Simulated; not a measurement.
# HGeSrGa, a composed functional: a self-consistent calculation at fixed positions

Program: an electronic-structure code (development build), plane waves with its own PAW datasets. The cell matches entry 4124021 of the Crystallography Open Database, at 1.000 times its volume per atom.

## Input

Lengths are in Å, energies in eV and positions fractional. Keys for the starting density, mixing and convergence are left out.

```yaml
crystal:
  lattice:
    - [2.12492, 3.680469, 0.0]
    - [-2.12492, 3.680469, 0.0]
    - [0.0, 0.0, 5.020276]
  atoms:
    - { symbol: H, position: [0.6667, 0.6666, 0.9067] }
    - { symbol: Ge, position: [0.3333, 0.3334, 0.4352] }
    - { symbol: Sr, position: [0.0, 0.0, 0.0] }
    - { symbol: Ga, position: [0.6667, 0.6666, 0.5567] }
kpoints:
  mp_grid: { grid: [5, 5, 4], shift: [0.0, 0.0, 0.5] }
magnetization:
  spin_polarized: false
scf:
  occupations: { method: fermi_dirac, width: 0.1183 }
  lower_state_search: "off"
hamiltonian:
  pseudopotentials: { kind: paw }
  xc: { exchange: rpw86, correlation: none }
basis:
  ecutwfc: 420
```

## Result

- Free energy: -11603.7478 eV per cell, -2900.9369 eV per atom (its zero depends on the PAW datasets)
- Energy extrapolated to zero smearing: -11603.7451 eV per cell
- Valence electrons: 38
- k-points at the start of the run: 30
- Spin: not polarised

Electrons near each atom are the smooth valence density's integral over a sphere (radii in Å: H 0.66, Ge 1.40, Sr 1.40, Ga 1.40). The spheres may overlap, only waves up to 11 Å⁻¹ are summed, and the values aren't ionic charges.

| Atom | Electrons |
|---|---|
| H 1 | 0.72 |
| Ge 2 | 13.15 |
| Sr 3 | 8.06 |
| Ga 4 | 12.28 |

Long-wave Fourier components of the smooth valence density, as its integral over the cell times exp(-iG·r), in electrons:

| h k l | d, Å | Re | Im |
|---|---|---|---|
| 0 0 1 | 5.020 | -13.7 | -0.41 |
| 0 1 0 | 3.680 | -5.26 | 0.01 |
| 1 0 0 | 3.680 | -5.25 | 0.01 |
| 1 1 0 | 3.680 | -5.25 | -0.01 |
| 0 1 1 | 2.968 | 6.47 | 1.04 |
| 0 1 -1 | 2.968 | 19.4 | 0.73 |
| 1 0 1 | 2.968 | 6.47 | 1.04 |
| 1 0 -1 | 2.968 | 19.4 | 0.73 |
| 1 1 1 | 2.968 | 19.4 | -0.73 |
| 1 1 -1 | 2.968 | 6.47 | -1.04 |
| 0 0 2 | 2.510 | 16.0 | 1.50 |
| 1 -1 0 | 2.125 | 18.0 | 0.00 |
| 1 2 0 | 2.125 | 18.0 | 0.00 |
| 2 1 0 | 2.125 | 18.0 | 0.00 |

This state isn't known to be the ground state.
